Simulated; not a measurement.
# Tm2Te6, r2SCAN: a self-consistent calculation at fixed positions

Program: an electronic-structure code (development build), plane waves with its own PAW datasets. The cell is strained, with displaced atoms. It was generated, and needn't be a real material.

## Input

Lengths are in Å, energies in eV and positions fractional. Keys for the starting density, mixing and convergence are left out.

```yaml
crystal:
  lattice:
    - [4.423348, 0.14067, -0.070598]
    - [1.796922, -12.366205, -0.171685]
    - [0.07074, -0.046351, -4.363151]
  atoms:
    - { symbol: Tm, position: [0.153796, 0.650996, 0.747159] }
    - { symbol: Tm, position: [0.822523, 0.333225, 0.23577] }
    - { symbol: Te, position: [0.302247, 0.404711, 0.712908] }
    - { symbol: Te, position: [0.7312, 0.574912, 0.252504] }
    - { symbol: Te, position: [0.382463, 0.156024, 0.266849] }
    - { symbol: Te, position: [0.562777, 0.859072, 0.802279] }
    - { symbol: Te, position: [0.111226, 0.867227, 0.284329] }
    - { symbol: Te, position: [0.909981, 0.138059, 0.759589] }
kpoints:
  mp_grid: { grid: [4, 2, 4], shift: [0.0, 0.5, 0.0] }
magnetization:
  spin_polarized: false
scf:
  occupations: { method: fermi_dirac }
  lower_state_search: standard
hamiltonian:
  pseudopotentials: { kind: paw }
  xc: r2scan
basis:
  ecutwfc: 500
```

## Result

- Free energy: -67819.6957 eV per cell, -8477.4620 eV per atom (its zero depends on the PAW datasets)
- Energy extrapolated to zero smearing: -67819.3621 eV per cell
- Valence electrons: 142
- k-points at the start of the run: 16
- Spin: not polarised

Electrons near each atom are the smooth valence density's integral over a sphere (radii in Å: Tm 1.40, Te 1.40). The spheres may overlap, only waves up to 11 Å⁻¹ are summed, and the values aren't ionic charges.

| Atom | Electrons |
|---|---|
| Tm 1 | 20.76 |
| Tm 2 | 20.82 |
| Te 3 | 14.20 |
| Te 4 | 14.21 |
| Te 5 | 14.08 |
| Te 6 | 14.03 |
| Te 7 | 14.03 |
| Te 8 | 14.04 |

Long-wave Fourier components of the smooth valence density, as its integral over the cell times exp(-iG·r), in electrons:

| h k l | d, Å | Re | Im |
|---|---|---|---|
| 0 1 0 | 12.415 | -12.0 | -4.11 |
| 0 2 0 | 6.207 | -15.1 | 0.91 |
| 1 0 0 | 4.396 | 12.8 | -2.76 |
| 0 0 1 | 4.361 | -0.93 | -0.63 |
| 1 1 0 | 4.298 | 10.3 | -2.36 |
| 0 1 1 | 4.144 | -17.3 | 1.22 |
| 0 3 0 | 4.138 | -4.61 | 9.61 |
| 0 1 -1 | 4.085 | 21.8 | 1.40 |
| 1 -1 0 | 4.006 | -19.9 | -4.04 |
| 1 2 0 | 3.793 | -13.0 | -7.23 |
| 0 2 1 | 3.608 | 11.9 | 2.82 |
| 0 2 -1 | 3.530 | -15.5 | -0.96 |
| 1 -2 0 | 3.412 | 0.69 | 8.76 |
| 1 3 0 | 3.197 | 5.77 | 4.03 |

This state isn't known to be the ground state.
